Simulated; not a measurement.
# Ag8S3, PBE: a self-consistent calculation at fixed positions

Program: an electronic-structure code (development build), plane waves with its own PAW datasets. The cell is a crystal's, with a point defect. It was generated, and needn't be a real material.

## Input

Lengths are in Å, energies in eV and positions fractional. Keys for the starting density, mixing and convergence are left out.

```yaml
crystal:
  lattice:
    - [3.965236, 0.023478, 0.101568]
    - [0.033001, 5.814784, -0.027443]
    - [-0.317015, -0.040988, 7.911164]
  atoms:
    - { symbol: Ag, position: [0.770143, 0.033711, 0.292905] }
    - { symbol: Ag, position: [0.758229, 0.532081, 0.213531] }
    - { symbol: Ag, position: [0.276256, 0.978679, 0.715584] }
    - { symbol: Ag, position: [0.243766, 0.459031, 0.808909] }
    - { symbol: Ag, position: [0.275685, 0.270765, 0.444392] }
    - { symbol: Ag, position: [0.222719, 0.806725, 0.077894] }
    - { symbol: Ag, position: [0.77519, 0.670047, 0.569219] }
    - { symbol: Ag, position: [0.767264, 0.207655, 0.919642] }
    - { symbol: S, position: [0.236722, 0.27457, 0.114273] }
    - { symbol: S, position: [0.29037, 0.751664, 0.388524] }
    - { symbol: S, position: [0.772657, 0.754126, 0.905279] }
kpoints:
  mp_grid: { grid: [5, 3, 3], shift: [0.0, 0.0, 0.5] }
magnetization:
  spin_polarized: false
scf:
  occupations: { method: fermi_dirac, width: 0.0142 }
  lower_state_search: "off"
hamiltonian:
  pseudopotentials: { kind: paw }
  xc: pbe
total_charge: -2
basis:
  ecutwfc: 420
```

## Result

- Free energy: -63395.0975 eV per cell, -5763.1907 eV per atom (its zero depends on the PAW datasets)
- Energy extrapolated to zero smearing: -63395.0956 eV per cell
- Valence electrons: 172
- k-points at the start of the run: 23
- Spin: not polarised

Electrons near each atom are the smooth valence density's integral over a sphere (radii in Å: Ag 1.40, S 1.32). The spheres may overlap, only waves up to 11 Å⁻¹ are summed, and the values aren't ionic charges.

| Atom | Electrons |
|---|---|
| Ag 1 | 18.26 |
| Ag 2 | 18.30 |
| Ag 3 | 18.17 |
| Ag 4 | 18.28 |
| Ag 5 | 18.19 |
| Ag 6 | 18.49 |
| Ag 7 | 18.24 |
| Ag 8 | 18.36 |
| S 9 | 5.60 |
| S 10 | 5.58 |
| S 11 | 5.63 |

Long-wave Fourier components of the smooth valence density, as its integral over the cell times exp(-iG·r), in electrons:

| h k l | d, Å | Re | Im |
|---|---|---|---|
| 0 0 1 | 7.916 | 4.63 | -2.76 |
| 0 1 0 | 5.814 | -0.19 | 0.12 |
| 0 1 -1 | 4.709 | -2.00 | 0.11 |
| 0 1 1 | 4.664 | 2.70 | -2.66 |
| 1 0 0 | 3.966 | 4.79 | -3.47 |
| 0 0 2 | 3.958 | -10.8 | 6.73 |
| 1 0 -1 | 3.566 | -18.6 | 2.77 |
| 1 0 1 | 3.526 | 28.8 | -1.70 |
| 1 1 0 | 3.294 | -5.41 | -2.01 |
| 0 1 -2 | 3.287 | -38.9 | -2.05 |
| 1 -1 0 | 3.259 | 2.73 | -9.02 |
| 0 1 2 | 3.257 | 32.8 | 1.40 |
| 1 1 -1 | 3.060 | 34.1 | 9.31 |
| 1 1 1 | 3.022 | 36.0 | -4.56 |

This state isn't known to be the ground state.
